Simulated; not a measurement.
# Cu2GeZnS4, PBE with spin-orbit coupling: a self-consistent calculation at fixed positions

Program: an electronic-structure code (development build), plane waves with its own PAW datasets. The cell is a known structure type with other elements put in, at an estimated volume. It was generated, and needn't be a real material.

## Input

Lengths are in Å, energies in eV and positions fractional. Keys for the starting density, mixing and convergence are left out.

```yaml
crystal:
  lattice:
    - [0.0, 5.311312, 0.0]
    - [5.311312, 0.0, 0.0]
    - [2.655656, 2.655656, -5.228392]
  atoms:
    - { symbol: Cu, position: [0.25, 0.75, 0.5] }
    - { symbol: Cu, position: [0.75, 0.25, 0.5] }
    - { symbol: Ge, position: [0.5, 0.5, 0.0] }
    - { symbol: Zn, position: [0.0, 0.0, 0.0] }
    - { symbol: S, position: [0.3794, 0.3794, 0.7526] }
    - { symbol: S, position: [0.6206, 0.132, 0.2474] }
    - { symbol: S, position: [0.868, 0.868, 0.7526] }
    - { symbol: S, position: [0.132, 0.6206, 0.2474] }
kpoints:
  mp_grid: { grid: [4, 4, 4], shift: [0.0, 0.0, 0.5] }
magnetization:
  noncollinear: true
  spin_orbit: true
scf:
  occupations: { method: gaussian, width: 0.0296 }
hamiltonian:
  pseudopotentials: { kind: paw_fr }
  xc: pbe
total_charge: 1
basis:
  ecutwfc: 420
```

## Result

- Free energy: -24485.0236 eV per cell, -3060.6279 eV per atom (its zero depends on the PAW datasets)
- Energy extrapolated to zero smearing: -24485.0219 eV per cell
- Valence electrons: 87
- k-points at the start of the run: 11
- Spin: spinor wavefunctions, with every site's spin moment under 0.01 μB

Electrons near each atom are the smooth valence density's integral over a sphere (radii in Å: Cu 1.40, Ge 1.40, Zn 1.40, S 1.32). The spheres may overlap, only waves up to 11 Å⁻¹ are summed, and the values aren't ionic charges.

| Atom | Electrons |
|---|---|
| Cu 1 | 18.76 |
| Cu 2 | 18.76 |
| Ge 3 | 13.32 |
| Zn 4 | 11.54 |
| S 5 | 5.40 |
| S 6 | 5.40 |
| S 7 | 5.40 |
| S 8 | 5.40 |

Long-wave Fourier components of the smooth valence density, as its integral over the cell times exp(-iG·r), in electrons:

| h k l | d, Å | Re | Im |
|---|---|---|---|
| 0 0 1 | 5.228 | -11.7 | 0.00 |
| 0 1 0 | 4.736 | -1.94 | 0.00 |
| 0 1 1 | 4.736 | -1.94 | 0.00 |
| 1 0 0 | 4.736 | -1.94 | 0.00 |
| 1 0 1 | 4.736 | -1.94 | 0.00 |
| 1 1 1 | 3.756 | -11.7 | 0.00 |
| 1 -1 0 | 3.756 | -11.7 | 0.00 |
| 1 1 0 | 3.050 | 47.4 | 10.7 |
| 1 1 2 | 3.050 | 47.4 | -10.7 |
| 1 -1 1 | 3.050 | 47.4 | 10.7 |
| 1 -1 -1 | 3.050 | 47.4 | -10.7 |
| 0 1 2 | 2.914 | -0.82 | 0.00 |
| 0 1 -1 | 2.914 | -0.82 | 0.00 |
| 1 0 2 | 2.914 | -0.82 | 0.00 |

This state isn't known to be the ground state.
